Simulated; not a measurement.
# Cu2O4Rb2, r2SCAN: a self-consistent calculation at fixed positions

Program: an electronic-structure code (development build), plane waves with its own PAW datasets. The cell is strained, with displaced atoms. It was generated, and needn't be a real material.

## Input

Lengths are in Å, energies in eV and positions fractional. Keys for the starting density, mixing and convergence are left out.

```yaml
crystal:
  lattice:
    - [4.799931, 0.010856, 0.116685]
    - [2.386315, -5.804964, -0.107716]
    - [-0.132552, -0.150032, -5.494609]
  atoms:
    - { symbol: Cu, position: [0.980722, 0.001522, 0.754806] }
    - { symbol: Cu, position: [0.975284, 0.002415, 0.238508] }
    - { symbol: O, position: [0.095979, 0.771773, 0.98447] }
    - { symbol: O, position: [0.911339, 0.216205, 0.511915] }
    - { symbol: O, position: [0.916613, 0.214574, 0.006837] }
    - { symbol: O, position: [0.102329, 0.790868, 0.500151] }
    - { symbol: Rb, position: [0.33012, 0.377198, 0.742011] }
    - { symbol: Rb, position: [0.67947, 0.577061, 0.249858] }
kpoints:
  mp_grid: { grid: [4, 3, 4], shift: [0.5, 0.0, 0.5] }
magnetization:
  spin_polarized: false
scf:
  occupations: { method: fermi_dirac, width: 0.0585 }
  lower_state_search: "off"
hamiltonian:
  pseudopotentials: { kind: paw }
  xc: r2scan
basis:
  ecutwfc: 500
```

## Result

- Free energy: -22090.5375 eV per cell, -2761.3172 eV per atom (its zero depends on the PAW datasets)
- Energy extrapolated to zero smearing: -22090.5374 eV per cell
- Valence electrons: 80
- k-points at the start of the run: 24
- Spin: not polarised

Electrons near each atom are the smooth valence density's integral over a sphere (radii in Å: Cu 1.40, O 0.95, Rb 1.40). The spheres may overlap, only waves up to 11 Å⁻¹ are summed, and the values aren't ionic charges.

| Atom | Electrons |
|---|---|
| Cu 1 | 19.77 |
| Cu 2 | 19.52 |
| O 3 | 5.61 |
| O 4 | 5.64 |
| O 5 | 5.69 |
| O 6 | 5.61 |
| Rb 7 | 7.50 |
| Rb 8 | 7.52 |

Long-wave Fourier components of the smooth valence density, as the integral over the cell of the density times exp(-iG·r), in electrons:

| h k l | d, Å | Re | Im |
|---|---|---|---|
| 0 1 0 | 5.804 | 28.0 | -1.99 |
| 0 0 1 | 5.483 | 1.41 | 0.77 |
| 1 0 0 | 4.436 | 45.0 | 3.96 |
| 1 1 0 | 4.428 | 45.9 | 3.37 |
| 0 1 1 | 4.101 | 7.54 | 1.39 |
| 0 1 -1 | 3.879 | -4.74 | -0.79 |
| 1 0 -1 | 3.566 | -7.87 | 0.15 |
| 1 1 -1 | 3.485 | 10.6 | 1.03 |
| 1 1 1 | 3.406 | -8.40 | -0.15 |
| 1 0 1 | 3.343 | 11.0 | 0.83 |
| 1 -1 0 | 3.015 | 29.2 | 3.35 |
| 1 2 0 | 3.007 | 24.5 | 4.84 |
| 0 2 0 | 2.902 | 14.4 | -0.39 |
| 0 0 2 | 2.742 | -17.9 | -1.72 |

This state isn't known to be the ground state.
